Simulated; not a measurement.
# Sb2Na2Ti2O, r2SCAN +U: a self-consistent calculation at fixed positions

Program: an electronic-structure code (development build), plane waves with its own PAW datasets. The cell is a slab in vacuum. It was generated, and needn't be a real material.

## Input

Lengths are in Å, energies in eV and positions fractional. Keys for the starting density, mixing and convergence are left out.

```yaml
crystal:
  lattice:
    - [5.96066, 0.0, 0.0]
    - [-0.050356, 8.865592, 0.0]
    - [0.0, 0.0, 19.01536617]
  atoms:
    - { symbol: Sb, position: [0.941246, 0.798532, 0.4861396], spin: 0.0 }
    - { symbol: Sb, position: [0.410508, 0.354366, 0.55299309], spin: 0.0 }
    - { symbol: Na, position: [0.964239, 0.455469, 0.53939675], spin: 0.0 }
    - { symbol: Na, position: [0.425778, 0.700483, 0.50014042], spin: 0.0 }
    - { symbol: Ti, position: [0.694391, 0.086103, 0.51996181], spin: 1.0 }
    - { symbol: Ti, position: [0.188519, 0.070006, 0.52000766], spin: 1.0 }
    - { symbol: O, position: [0.4456, 0.008332, 0.44700691], spin: 0.0 }
kpoints:
  mp_grid: { grid: [3, 2, 1], shift: [0.5, 0.0, 0.0] }
magnetization:
  spin_polarized: true
scf:
  occupations: { method: fermi_dirac, width: 0.077 }
hamiltonian:
  pseudopotentials: { kind: paw }
  xc: r2scan
  hubbard:
    projectors: all-electron-ortho-atomic
    sites: [{ species: Ti, l: d, u_eff: 5.73 }]
efield:
  axis: 3
  dipole_correction: true
basis:
  ecutwfc: 500
```

## Result

- Free energy: -21545.8342 eV per cell, -3077.9763 eV per atom (its zero depends on the PAW datasets)
- Energy extrapolated to zero smearing: -21545.8195 eV per cell
- Valence electrons: 78
- k-points at the start of the run: 4
- Spin: collinear
- Total spin moment of the cell: about 2.0 μB

Electrons near each atom are the smooth valence density's integral over a sphere (radii in Å: Sb 1.40, Na 1.40, Ti 1.40, O 0.95). The spheres may overlap, only waves up to 11 Å⁻¹ are summed, and the values aren't ionic charges. The spin moments are the program's own, from other spheres that don't overlap.

| Atom | Electrons | Spin moment, μB |
|---|---|---|
| Sb 1 | 13.09 | -0.45 |
| Sb 2 | 13.12 | -0.34 |
| Na 3 | 8.24 | -0.01 |
| Na 4 | 8.21 | -0.02 |
| Ti 5 | 10.54 | 1.34 |
| Ti 6 | 10.62 | 1.36 |
| O 7 | 5.54 | -0.36 |

Long-wave Fourier components of the smooth valence density, as its integral over the cell times exp(-iG·r), in electrons:

| h k l | d, Å | Re | Im |
|---|---|---|---|
| 0 0 1 | 19.015 | -75.2 | 6.63 |
| 0 0 2 | 9.508 | 67.4 | -12.2 |
| 0 1 0 | 8.866 | 10.4 | -2.71 |
| 0 1 1 | 8.035 | -3.96 | -2.85 |
| 0 1 -1 | 8.035 | -16.9 | 6.65 |
| 0 1 2 | 6.484 | -1.47 | 8.92 |
| 0 1 -2 | 6.484 | 22.4 | -8.29 |
| 0 0 3 | 6.338 | -56.3 | 15.9 |
| 1 0 0 | 5.961 | -3.47 | -5.97 |
| 1 0 1 | 5.688 | 4.33 | 4.65 |
| 1 0 -1 | 5.688 | 1.29 | 6.33 |
| 0 1 3 | 5.156 | 5.29 | -14.3 |
| 0 1 -3 | 5.156 | -26.3 | 7.56 |
| 1 0 2 | 5.050 | -3.75 | -2.79 |

This state isn't known to be the ground state.
